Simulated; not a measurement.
# Se12Br2Au2, r2SCAN: a self-consistent calculation at fixed positions

Program: an electronic-structure code (development build), plane waves with its own PAW datasets. The cell is a slab in vacuum. It was generated, and needn't be a real material.

## Input

Lengths are in Å, energies in eV and positions fractional. Keys for the starting density, mixing and convergence are left out.

```yaml
crystal:
  lattice:
    - [6.271758, 0.0, 0.0]
    - [-0.220704, 7.302093, 0.0]
    - [0.0, 0.0, 18.494653]
  atoms:
    - { symbol: Se, position: [0.200205, 0.089171, 0.323702] }
    - { symbol: Se, position: [0.392919, 0.586438, 0.555248] }
    - { symbol: Se, position: [0.622862, 0.946851, 0.386785] }
    - { symbol: Se, position: [0.967104, 0.471867, 0.47965] }
    - { symbol: Se, position: [0.588847, 0.464696, 0.359673] }
    - { symbol: Se, position: [0.060807, 0.993589, 0.494749] }
    - { symbol: Se, position: [0.214406, 0.014842, 0.129486] }
    - { symbol: Se, position: [0.609649, 0.540221, 0.178704] }
    - { symbol: Se, position: [0.142553, 0.430697, 0.098419] }
    - { symbol: Se, position: [0.702291, 0.929177, 0.197851] }
    - { symbol: Br, position: [0.166194, 0.291788, 0.523236] }
    - { symbol: Br, position: [0.38059, 0.762539, 0.327206] }
    - { symbol: Au, position: [0.170586, 0.255128, 0.195178] }
    - { symbol: Au, position: [0.665968, 0.750167, 0.093872] }
    - { symbol: Se, position: [0.091133, 0.586697, 0.276928] }
    - { symbol: Se, position: [0.786767, 0.055256, 0.020191] }
kpoints:
  mp_grid: { grid: [3, 3, 1], shift: [0.5, 0.0, 0.0] }
magnetization:
  spin_polarized: false
scf:
  occupations: { method: cold, width: 0.1816 }
  lower_state_search: "off"
hamiltonian:
  pseudopotentials: { kind: paw }
  xc: r2scan
basis:
  ecutwfc: 500
```

## Result

- Free energy: -97631.7977 eV per cell, -6101.9874 eV per atom (its zero depends on the PAW datasets)
- Energy extrapolated to zero smearing: -97631.7973 eV per cell
- Valence electrons: 244
- k-points at the start of the run: 5
- Spin: not polarised

Electrons near each atom are the smooth valence density's integral over a sphere (radii in Å: Se 1.40, Br 1.40, Au 1.40). The spheres may overlap, only waves up to 11 Å⁻¹ are summed, and the values aren't ionic charges.

| Atom | Electrons |
|---|---|
| Se 1 | 14.72 |
| Se 2 | 14.65 |
| Se 3 | 14.81 |
| Se 4 | 15.16 |
| Se 5 | 14.62 |
| Se 6 | 14.81 |
| Se 7 | 15.03 |
| Se 8 | 14.97 |
| Se 9 | 15.00 |
| Se 10 | 14.78 |
| Br 11 | 6.56 |
| Br 12 | 6.23 |
| Au 13 | 18.20 |
| Au 14 | 17.99 |
| Se 15 | 14.79 |
| Se 16 | 14.63 |

Long-wave Fourier components of the smooth valence density, as its integral over the cell times exp(-iG·r), in electrons:

| h k l | d, Å | Re | Im |
|---|---|---|---|
| 0 0 1 | 18.495 | -14.8 | -134 |
| 0 0 2 | 9.247 | 10.2 | -36.7 |
| 0 1 0 | 7.302 | -0.31 | 4.71 |
| 0 1 1 | 6.792 | 20.4 | -4.90 |
| 0 1 -1 | 6.792 | 17.1 | 3.35 |
| 1 0 0 | 6.269 | 8.58 | -12.4 |
| 0 0 3 | 6.165 | -38.1 | -20.3 |
| 1 0 1 | 5.937 | -9.71 | 23.9 |
| 1 0 -1 | 5.937 | 2.74 | 21.3 |
| 0 1 2 | 5.731 | 10.0 | 9.05 |
| 0 1 -2 | 5.731 | 0.91 | -9.12 |
| 1 0 2 | 5.189 | 6.30 | 8.78 |
| 1 0 -2 | 5.189 | 25.4 | 19.3 |
| 1 -1 0 | 4.829 | 44.0 | 44.6 |

This state isn't known to be the ground state.
